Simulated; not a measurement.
# O3ZrCa, r2SCAN: a self-consistent calculation at fixed positions

Program: an electronic-structure code (development build), plane waves with its own PAW datasets. The cell matches entry 1542029 of the Crystallography Open Database, at 1.007 times its volume per atom.

## Input

Lengths are in Å, energies in eV and positions fractional. Keys for the starting density, mixing and convergence are left out.

```yaml
crystal:
  lattice:
    - [4.029771, 0.0, 0.0]
    - [0.0, 4.029771, 0.0]
    - [0.0, 0.0, 4.029771]
  atoms:
    - { symbol: O, position: [0.5, 0.5, 0.0] }
    - { symbol: O, position: [0.0, 0.5, 0.5] }
    - { symbol: O, position: [0.5, 0.0, 0.5] }
    - { symbol: Zr, position: [0.5, 0.5, 0.5] }
    - { symbol: Ca, position: [0.0, 0.0, 0.0] }
kpoints:
  mp_grid: { grid: [5, 5, 5], shift: [0.0, 0.0, 0.0] }
magnetization:
  spin_polarized: false
scf:
  occupations: { method: gaussian, width: 0.0358 }
  lower_state_search: "off"
hamiltonian:
  pseudopotentials: { kind: paw }
  xc: r2scan
basis:
  ecutwfc: 500
```

## Result

- Free energy: -7731.4986 eV per cell, -1546.2997 eV per atom (its zero depends on the PAW datasets)
- Energy extrapolated to zero smearing: -7731.4986 eV per cell
- Valence electrons: 40
- k-points at the start of the run: 10
- Spin: not polarised

Electrons near each atom are the smooth valence density's integral over a sphere (radii in Å: O 0.95, Zr 1.40, Ca 1.40). The spheres may overlap, only waves up to 11 Å⁻¹ are summed, and the values aren't ionic charges.

| Atom | Electrons |
|---|---|
| O 1 | 5.82 |
| O 2 | 5.82 |
| O 3 | 5.82 |
| Zr 4 | 10.91 |
| Ca 5 | 8.25 |

Long-wave Fourier components of the smooth valence density, as its integral over the cell times exp(-iG·r), in electrons:

| h k l | d, Å | Re | Im |
|---|---|---|---|
| 0 0 1 | 4.030 | -6.18 | 0.00 |
| 0 1 0 | 4.030 | -6.18 | 0.00 |
| 1 0 0 | 4.030 | -6.18 | 0.00 |
| 0 1 1 | 2.849 | 6.43 | 0.00 |
| 0 1 -1 | 2.849 | 6.43 | 0.00 |
| 1 0 1 | 2.849 | 6.43 | 0.00 |
| 1 0 -1 | 2.849 | 6.43 | 0.00 |
| 1 1 0 | 2.849 | 6.43 | 0.00 |
| 1 -1 0 | 2.849 | 6.43 | 0.00 |
| 1 1 1 | 2.327 | 11.3 | 0.00 |
| 1 1 -1 | 2.327 | 11.3 | 0.00 |
| 1 -1 1 | 2.327 | 11.3 | 0.00 |
| 1 -1 -1 | 2.327 | 11.3 | 0.00 |
| 0 0 2 | 2.015 | 16.2 | 0.00 |

This state isn't known to be the ground state.
